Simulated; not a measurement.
# Cd4O6Ca4, r2SCAN: a self-consistent calculation at fixed positions

Program: an electronic-structure code (development build), plane waves with its own PAW datasets. The cell is a known structure type with other elements put in, then strained and with its atoms displaced. It was generated, and needn't be a real material.

## Input

Lengths are in Å, energies in eV and positions fractional. Keys for the starting density, mixing and convergence are left out.

```yaml
crystal:
  lattice:
    - [5.810389, 0.09477, 0.060855]
    - [0.099289, 6.279371, -0.018538]
    - [-2.558049, -0.058961, 5.544556]
  atoms:
    - { symbol: Cd, position: [0.285322, 0.133878, 0.014862] }
    - { symbol: Cd, position: [0.643938, 0.598312, 0.429685] }
    - { symbol: Cd, position: [0.638054, 0.86729, 0.905195] }
    - { symbol: Cd, position: [0.337402, 0.38713, 0.572528] }
    - { symbol: O, position: [0.383214, 0.382393, 0.247343] }
    - { symbol: O, position: [0.591568, 0.90224, 0.230382] }
    - { symbol: O, position: [0.617711, 0.590068, 0.729334] }
    - { symbol: O, position: [0.40771, 0.127351, 0.76769] }
    - { symbol: Ca, position: [0.14831, 0.85574, 0.402131] }
    - { symbol: Ca, position: [0.827901, 0.366766, 0.074615] }
    - { symbol: Ca, position: [0.805664, 0.134594, 0.588018] }
    - { symbol: Ca, position: [0.146008, 0.642281, 0.894171] }
    - { symbol: O, position: [0.991839, 0.018478, 0.001214] }
    - { symbol: O, position: [0.005414, 0.50177, 0.486423] }
kpoints:
  mp_grid: { grid: [4, 3, 3], shift: [0.5, 0.0, 0.0] }
magnetization:
  spin_polarized: false
scf:
  occupations: { method: fermi_dirac }
  lower_state_search: "off"
hamiltonian:
  pseudopotentials: { kind: paw }
  xc: r2scan
total_charge: -1
basis:
  ecutwfc: 500
```

## Result

- Free energy: -43753.2925 eV per cell, -3125.2352 eV per atom (its zero depends on the PAW datasets)
- Energy extrapolated to zero smearing: -43753.1685 eV per cell
- Valence electrons: 157
- k-points at the start of the run: 18
- Spin: not polarised

Electrons near each atom are the smooth valence density's integral over a sphere (radii in Å: Cd 1.40, O 0.95, Ca 1.40). The spheres may overlap, only waves up to 11 Å⁻¹ are summed, and the values aren't ionic charges.

| Atom | Electrons |
|---|---|
| Cd 1 | 19.81 |
| Cd 2 | 19.56 |
| Cd 3 | 19.36 |
| Cd 4 | 19.74 |
| O 5 | 5.78 |
| O 6 | 5.68 |
| O 7 | 5.88 |
| O 8 | 5.86 |
| Ca 9 | 8.57 |
| Ca 10 | 8.61 |
| Ca 11 | 8.62 |
| Ca 12 | 8.61 |
| O 13 | 5.84 |
| O 14 | 5.82 |

Long-wave Fourier components of the smooth valence density, as its integral over the cell times exp(-iG·r), in electrons:

| h k l | d, Å | Re | Im |
|---|---|---|---|
| 0 1 0 | 6.277 | -4.78 | -2.83 |
| 0 0 1 | 5.571 | 1.20 | 8.83 |
| 1 0 0 | 5.300 | -25.0 | -2.95 |
| 1 0 -1 | 4.993 | 3.56 | 0.86 |
| 0 1 -1 | 4.180 | 37.3 | -6.61 |
| 0 1 1 | 4.153 | 40.2 | 1.33 |
| 1 1 0 | 4.104 | -22.5 | -3.74 |
| 1 -1 0 | 3.997 | 29.9 | 0.87 |
| 1 1 -1 | 3.968 | -9.79 | -1.05 |
| 1 -1 -1 | 3.850 | -2.98 | -0.09 |
| 1 0 1 | 3.235 | 5.28 | -8.59 |
| 0 2 0 | 3.138 | 12.9 | -0.30 |
| 1 0 -2 | 3.028 | 22.0 | -2.35 |
| 2 0 -1 | 2.897 | -2.45 | 1.17 |

This state isn't known to be the ground state.
